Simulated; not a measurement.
# Y2Si4Pt3Na, PBE: a self-consistent calculation at fixed positions

Program: an electronic-structure code (development build), plane waves with its own PAW datasets. The cell is a crystal's, with a point defect. It was generated, and needn't be a real material.

## Input

Lengths are in Å, energies in eV and positions fractional. Keys for the starting density, mixing and convergence are left out.

```yaml
crystal:
  lattice:
    - [-2.109664, 6.295984, 4.946021]
    - [4.150581, -0.013567, -0.01189]
    - [2.08253, 2.075478, -4.928038]
  atoms:
    - { symbol: "Y", position: [0.993288, 0.035565, 0.044197] }
    - { symbol: "Y", position: [0.515174, 0.988552, 0.501377] }
    - { symbol: Si, position: [0.178129, 0.307255, 0.437017] }
    - { symbol: Si, position: [0.685629, 0.365176, 0.95077] }
    - { symbol: Si, position: [0.317329, 0.720737, 0.051659] }
    - { symbol: Si, position: [0.819593, 0.674077, 0.553638] }
    - { symbol: Pt, position: [0.394301, 0.196023, 0.876965] }
    - { symbol: Pt, position: [0.896477, 0.273791, 0.374165] }
    - { symbol: Na, position: [0.135692, 0.755161, 0.627273] }
    - { symbol: Pt, position: [0.651947, 0.757582, 0.110355] }
kpoints:
  mp_grid: { grid: [3, 5, 4], shift: [0.0, 0.5, 0.5] }
magnetization:
  spin_polarized: false
scf:
  occupations: { method: fermi_dirac, width: 0.0141 }
  lower_state_search: "off"
hamiltonian:
  pseudopotentials: { kind: paw }
  xc: pbe
basis:
  ecutwfc: 420
```

## Result

- Free energy: -49298.6715 eV per cell, -4929.8672 eV per atom (its zero depends on the PAW datasets)
- Energy extrapolated to zero smearing: -49298.6700 eV per cell
- Valence electrons: 101
- k-points at the start of the run: 30
- Spin: not polarised

Electrons near each atom are the smooth valence density's integral over a sphere (radii in Å: Y 1.40, Si 1.40, Pt 1.40, Na 1.40). The spheres may overlap, only waves up to 11 Å⁻¹ are summed, and the values aren't ionic charges.

| Atom | Electrons |
|---|---|
| Y 1 | 8.97 |
| Y 2 | 8.84 |
| Si 3 | 3.84 |
| Si 4 | 4.27 |
| Si 5 | 4.62 |
| Si 6 | 3.73 |
| Pt 7 | 17.62 |
| Pt 8 | 17.47 |
| Na 9 | 9.11 |
| Pt 10 | 17.42 |

Long-wave Fourier components of the smooth valence density, as its integral over the cell times exp(-iG·r), in electrons:

| h k l | d, Å | Re | Im |
|---|---|---|---|
| 1 0 0 | 7.717 | -3.61 | 8.31 |
| 0 0 1 | 5.157 | 5.98 | -6.49 |
| 1 0 -1 | 4.926 | -36.6 | 9.77 |
| 2 0 0 | 3.858 | 9.68 | 5.07 |
| 1 0 1 | 3.846 | 6.06 | -7.98 |
| 1 -1 -1 | 3.833 | 3.33 | -2.91 |
| 0 1 0 | 3.817 | 13.4 | -5.59 |
| 1 -1 0 | 3.659 | -0.31 | 1.80 |
| 0 1 1 | 3.647 | 6.00 | 5.74 |
| 2 0 -1 | 3.572 | -0.69 | -2.14 |
| 2 -1 -1 | 3.252 | -1.61 | 7.45 |
| 1 1 0 | 3.225 | -8.94 | -7.72 |
| 2 -1 0 | 2.957 | -22.8 | 11.7 |
| 1 1 1 | 2.938 | -24.5 | 0.02 |

This state isn't known to be the ground state.
